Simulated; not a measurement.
# Zn2O8, r2SCAN: a self-consistent calculation at fixed positions

Program: an electronic-structure code (development build), plane waves with its own PAW datasets. The cell is a known structure type with other elements put in, then strained and with its atoms displaced. It was generated, and needn't be a real material.

## Input

Lengths are in Å, energies in eV and positions fractional. Keys for the starting density, mixing and convergence are left out.

```yaml
crystal:
  lattice:
    - [4.590776, -0.121014, 0.167262]
    - [-2.150279, 1.408079, 4.650171]
    - [2.400189, -4.029956, 0.063982]
  atoms:
    - { symbol: Zn, position: [0.994071, 0.9719, 0.006533] }
    - { symbol: Zn, position: [0.482875, 0.525534, 0.532523] }
    - { symbol: O, position: [0.230067, 0.781666, 0.253035] }
    - { symbol: O, position: [0.739526, 0.243143, 0.783809] }
    - { symbol: O, position: [0.521695, 0.758502, 0.250021] }
    - { symbol: O, position: [0.250593, 0.79484, 0.984557] }
    - { symbol: O, position: [0.973891, 0.729017, 0.549825] }
    - { symbol: O, position: [0.498981, 0.250135, 0.742711] }
    - { symbol: O, position: [0.753536, 0.243974, 0.004562] }
    - { symbol: O, position: [0.005215, 0.27409, 0.473636] }
kpoints:
  mp_grid: { grid: [5, 4, 5], shift: [0.5, 0.5, 0.0] }
magnetization:
  spin_polarized: false
scf:
  occupations: { method: fermi_dirac }
  lower_state_search: "off"
hamiltonian:
  pseudopotentials: { kind: paw }
  xc: r2scan
basis:
  ecutwfc: 500
```

## Result

- Free energy: -11169.8875 eV per cell, -1116.9888 eV per atom (its zero depends on the PAW datasets)
- Energy extrapolated to zero smearing: -11169.8807 eV per cell
- Valence electrons: 72
- k-points at the start of the run: 50
- Spin: not polarised

Electrons near each atom are the smooth valence density's integral over a sphere (radii in Å: Zn 1.40, O 0.95). The spheres may overlap, only waves up to 11 Å⁻¹ are summed, and the values aren't ionic charges.

| Atom | Electrons |
|---|---|
| Zn 1 | 12.36 |
| Zn 2 | 11.51 |
| O 3 | 6.55 |
| O 4 | 7.44 |
| O 5 | 5.87 |
| O 6 | 6.26 |
| O 7 | 5.96 |
| O 8 | 6.19 |
| O 9 | 6.76 |
| O 10 | 5.95 |

Long-wave Fourier components of the smooth valence density, as its integral over the cell times exp(-iG·r), in electrons:

| h k l | d, Å | Re | Im |
|---|---|---|---|
| 0 1 0 | 4.717 | 1.66 | 2.98 |
| 1 -1 1 | 3.841 | 0.88 | -3.87 |
| 1 0 0 | 3.806 | 0.36 | 0.63 |
| 0 0 1 | 3.805 | 0.99 | 2.41 |
| 1 0 1 | 3.615 | 1.46 | -0.68 |
| 0 1 -1 | 3.478 | 5.46 | 2.42 |
| 1 -1 0 | 3.303 | -0.08 | -1.36 |
| 1 1 0 | 2.709 | 28.3 | 0.25 |
| 0 1 1 | 2.623 | 29.9 | -3.13 |
| 1 -2 1 | 2.591 | 25.2 | -0.79 |
| 1 1 1 | 2.389 | 0.08 | 2.96 |
| 0 2 0 | 2.359 | -12.9 | 3.37 |
| 1 -1 2 | 2.344 | 9.33 | -3.87 |
| 0 2 -1 | 2.318 | -3.16 | 5.97 |

This state isn't known to be the ground state.
